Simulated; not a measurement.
# Ir6Mo2, r2SCAN: a self-consistent calculation at fixed positions

Program: an electronic-structure code (development build), plane waves with its own PAW datasets. The cell is disordered. It was generated, and needn't be a real material.

## Input

Lengths are in Å, energies in eV and positions fractional. Keys for the starting density, mixing and convergence are left out.

```yaml
crystal:
  lattice:
    - [5.009179, 0.117858, 0.695812]
    - [-0.04983, 5.055181, 0.338449]
    - [0.054928, 0.069274, 5.058356]
  atoms:
    - { symbol: Ir, position: [0.96097, 0.25912, 0.559005] }
    - { symbol: Ir, position: [0.960618, 0.54411, 0.924935] }
    - { symbol: Ir, position: [0.132454, 0.132971, 0.106706] }
    - { symbol: Ir, position: [0.497996, 0.479715, 0.842312] }
    - { symbol: Ir, position: [0.689196, 0.898844, 0.115606] }
    - { symbol: Ir, position: [0.262447, 0.892602, 0.704557] }
    - { symbol: Mo, position: [0.233047, 0.671689, 0.276357] }
    - { symbol: Mo, position: [0.500841, 0.258757, 0.400799] }
kpoints:
  mp_grid: { grid: [4, 4, 4], shift: [0.5, 0.0, 0.0] }
magnetization:
  spin_polarized: false
scf:
  occupations: { method: gaussian, width: 0.0154 }
  lower_state_search: "off"
hamiltonian:
  pseudopotentials: { kind: paw }
  xc: r2scan
basis:
  ecutwfc: 500
```

## Result

- Free energy: -81620.8657 eV per cell, -10202.6082 eV per atom (its zero depends on the PAW datasets)
- Energy extrapolated to zero smearing: -81620.8652 eV per cell
- Valence electrons: 130
- k-points at the start of the run: 32
- Spin: not polarised

Electrons near each atom are the smooth valence density's integral over a sphere (radii in Å: Ir 1.40, Mo 1.40). The spheres may overlap, only waves up to 11 Å⁻¹ are summed, and the values aren't ionic charges.

| Atom | Electrons |
|---|---|
| Ir 1 | 16.35 |
| Ir 2 | 16.67 |
| Ir 3 | 16.57 |
| Ir 4 | 16.29 |
| Ir 5 | 16.16 |
| Ir 6 | 16.49 |
| Mo 7 | 13.00 |
| Mo 8 | 12.98 |

Long-wave Fourier components of the smooth valence density, as its integral over the cell times exp(-iG·r), in electrons:

| h k l | d, Å | Re | Im |
|---|---|---|---|
| 0 1 0 | 5.050 | -2.40 | -6.47 |
| 1 0 0 | 5.002 | 6.16 | -15.5 |
| 0 0 1 | 4.988 | 13.4 | 1.01 |
| 1 0 1 | 3.825 | 5.59 | 7.13 |
| 0 1 1 | 3.696 | -5.23 | 2.52 |
| 1 1 0 | 3.573 | 5.48 | -10.2 |
| 1 -1 0 | 3.535 | -3.21 | 1.16 |
| 0 1 -1 | 3.418 | -2.75 | 26.8 |
| 1 0 -1 | 3.297 | 1.45 | 4.55 |
| 1 1 1 | 3.154 | 1.05 | 11.6 |
| 1 -1 1 | 2.954 | 24.1 | -3.21 |
| 1 -1 -1 | 2.819 | 1.18 | 5.07 |
| 1 1 -1 | 2.707 | -28.0 | -6.94 |
| 0 2 0 | 2.525 | 0.50 | 1.90 |

This state isn't known to be the ground state.
